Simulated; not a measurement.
# W2Cd2O8, r2SCAN: a self-consistent calculation at fixed positions

Program: an electronic-structure code (development build), plane waves with its own PAW datasets. The cell is a slab in vacuum. It was generated, and needn't be a real material.

## Input

Lengths are in Å, energies in eV and positions fractional. Keys for the starting density, mixing and convergence are left out.

```yaml
crystal:
  lattice:
    - [5.288048, 0.0, 0.0]
    - [0.380315, 5.871686, 0.0]
    - [0.0, 0.0, 20.86620186]
  atoms:
    - { symbol: W, position: [0.226286, 0.167109, 0.46595118] }
    - { symbol: W, position: [0.730036, 0.80749, 0.47006257] }
    - { symbol: Cd, position: [0.711394, 0.259204, 0.59180227] }
    - { symbol: Cd, position: [0.201924, 0.667329, 0.59264268] }
    - { symbol: O, position: [0.438707, 0.892994, 0.51379741] }
    - { symbol: O, position: [0.039177, 0.903055, 0.42470776] }
    - { symbol: O, position: [0.528201, 0.096669, 0.42629608] }
    - { symbol: O, position: [0.927165, 0.068284, 0.5154332] }
    - { symbol: O, position: [0.351826, 0.34502, 0.53275382] }
    - { symbol: O, position: [0.095579, 0.365891, 0.40943431] }
    - { symbol: O, position: [0.590308, 0.631065, 0.40735732] }
    - { symbol: O, position: [0.868371, 0.613646, 0.52825357] }
kpoints:
  mp_grid: { grid: [4, 3, 1], shift: [0.0, 0.5, 0.0] }
magnetization:
  spin_polarized: false
scf:
  occupations: { method: fermi_dirac }
  lower_state_search: "off"
hamiltonian:
  pseudopotentials: { kind: paw }
  xc: r2scan
efield:
  axis: 3
  dipole_correction: true
basis:
  ecutwfc: 500
```

## Result

- Free energy: -41874.2829 eV per cell, -3489.5236 eV per atom (its zero depends on the PAW datasets)
- Energy extrapolated to zero smearing: -41874.1800 eV per cell
- Valence electrons: 116
- k-points at the start of the run: 7
- Spin: not polarised

Electrons near each atom are the smooth valence density's integral over a sphere (radii in Å: W 1.40, Cd 1.40, O 0.95). The spheres may overlap, only waves up to 11 Å⁻¹ are summed, and the values aren't ionic charges.

| Atom | Electrons |
|---|---|
| W 1 | 13.49 |
| W 2 | 13.45 |
| Cd 3 | 18.50 |
| Cd 4 | 18.46 |
| O 5 | 5.80 |
| O 6 | 5.61 |
| O 7 | 5.72 |
| O 8 | 5.72 |
| O 9 | 5.70 |
| O 10 | 5.62 |
| O 11 | 5.52 |
| O 12 | 5.77 |

Long-wave Fourier components of the smooth valence density, as its integral over the cell times exp(-iG·r), in electrons:

| h k l | d, Å | Re | Im |
|---|---|---|---|
| 0 0 1 | 20.866 | -104 | 7.43 |
| 0 0 2 | 10.433 | 73.5 | -11.1 |
| 0 0 3 | 6.955 | -34.3 | 9.29 |
| 0 1 0 | 5.872 | 3.42 | -1.45 |
| 0 1 1 | 5.652 | -3.75 | -6.65 |
| 0 1 -1 | 5.652 | -6.42 | 8.79 |
| 1 0 0 | 5.277 | 1.29 | -0.24 |
| 0 0 4 | 5.217 | -0.77 | -2.98 |
| 0 1 2 | 5.117 | 6.99 | 13.6 |
| 0 1 -2 | 5.117 | 11.5 | -13.6 |
| 1 0 1 | 5.116 | -1.55 | 0.71 |
| 1 0 -1 | 5.116 | -0.71 | -0.49 |
| 1 0 2 | 4.709 | 1.51 | -0.71 |
| 1 0 -2 | 4.709 | -0.07 | 1.19 |

This state isn't known to be the ground state.
